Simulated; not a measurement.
# NaO2Rh, a composed functional: a self-consistent calculation at fixed positions

Program: an electronic-structure code (development build), plane waves with its own PAW datasets. The cell is strained, with displaced atoms. It was generated, and needn't be a real material.

## Input

Lengths are in Å, energies in eV and positions fractional. Keys for the starting density, mixing and convergence are left out.

```yaml
crystal:
  lattice:
    - [3.104647, -0.00215, 0.007669]
    - [-1.554185, 2.892917, 0.041379]
    - [0.014058, -1.840641, 5.266311]
  atoms:
    - { symbol: Na, position: [0.961927, 0.006637, 0.005227], spin: 0.0 }
    - { symbol: O, position: [0.218419, 0.461788, 0.718473], spin: 0.0 }
    - { symbol: O, position: [0.713226, 0.522208, 0.278207], spin: 0.0 }
    - { symbol: Rh, position: [0.498828, 0.027627, 0.50131], spin: 1.0 }
kpoints:
  mp_grid: { grid: [4, 4, 2], shift: [0, 0, 0] }
magnetization:
  spin_polarized: true
scf:
  occupations: { method: fermi_dirac, width: 0.0671 }
hamiltonian:
  pseudopotentials: { kind: paw }
  xc: { exchange: pbe, correlation: pbe, exx: { coeff: 0.38 } }
basis:
  ecutwfc: 420
```

## Result

The hybrid ran on the mesh above. Its free energy and density were then corrected to a 7×7×4 mesh, by adding the change that a PBE run showed between the two meshes.

- Free energy: -9025.7853 eV per cell, -2256.4463 eV per atom (its zero depends on the PAW datasets)
- Valence electrons: 38
- k-points at the start of the run: 20
- Spin: collinear, with every site's spin moment under 0.01 μB

Electrons near each atom are the smooth valence density's integral over a sphere (radii in Å: Na 1.40, O 0.95, Rh 1.40). The spheres may overlap, only waves up to 11 Å⁻¹ are summed, and the values aren't ionic charges.

| Atom | Electrons |
|---|---|
| Na 1 | 8.46 |
| O 2 | 5.63 |
| O 3 | 5.63 |
| Rh 4 | 16.01 |

Long-wave Fourier components of the smooth valence density, as the integral over the cell of the density times exp(-iG·r), in electrons:

| h k l | d, Å | Re | Im |
|---|---|---|---|
| 0 0 1 | 5.294 | -8.42 | -0.18 |
| 0 1 -1 | 2.828 | -3.43 | 1.58 |
| 0 1 0 | 2.745 | 7.75 | -2.40 |
| 1 0 0 | 2.703 | -3.55 | 1.40 |
| 1 -1 0 | 2.702 | -1.65 | 0.32 |
| 0 0 2 | 2.647 | 8.09 | -0.73 |
| 1 -1 1 | 2.579 | 7.25 | 1.73 |
| 1 0 -1 | 2.569 | 7.51 | 0.22 |
| 0 1 -2 | 2.302 | 20.9 | -0.92 |
| 1 0 1 | 2.272 | 20.4 | 2.73 |
| 1 -1 -1 | 2.265 | 19.7 | 4.27 |
| 0 1 1 | 2.173 | 0.61 | 1.11 |
| 1 -1 2 | 2.062 | -0.61 | 0.20 |
| 1 0 -2 | 2.052 | 0.52 | 1.93 |

This state isn't known to be the ground state.
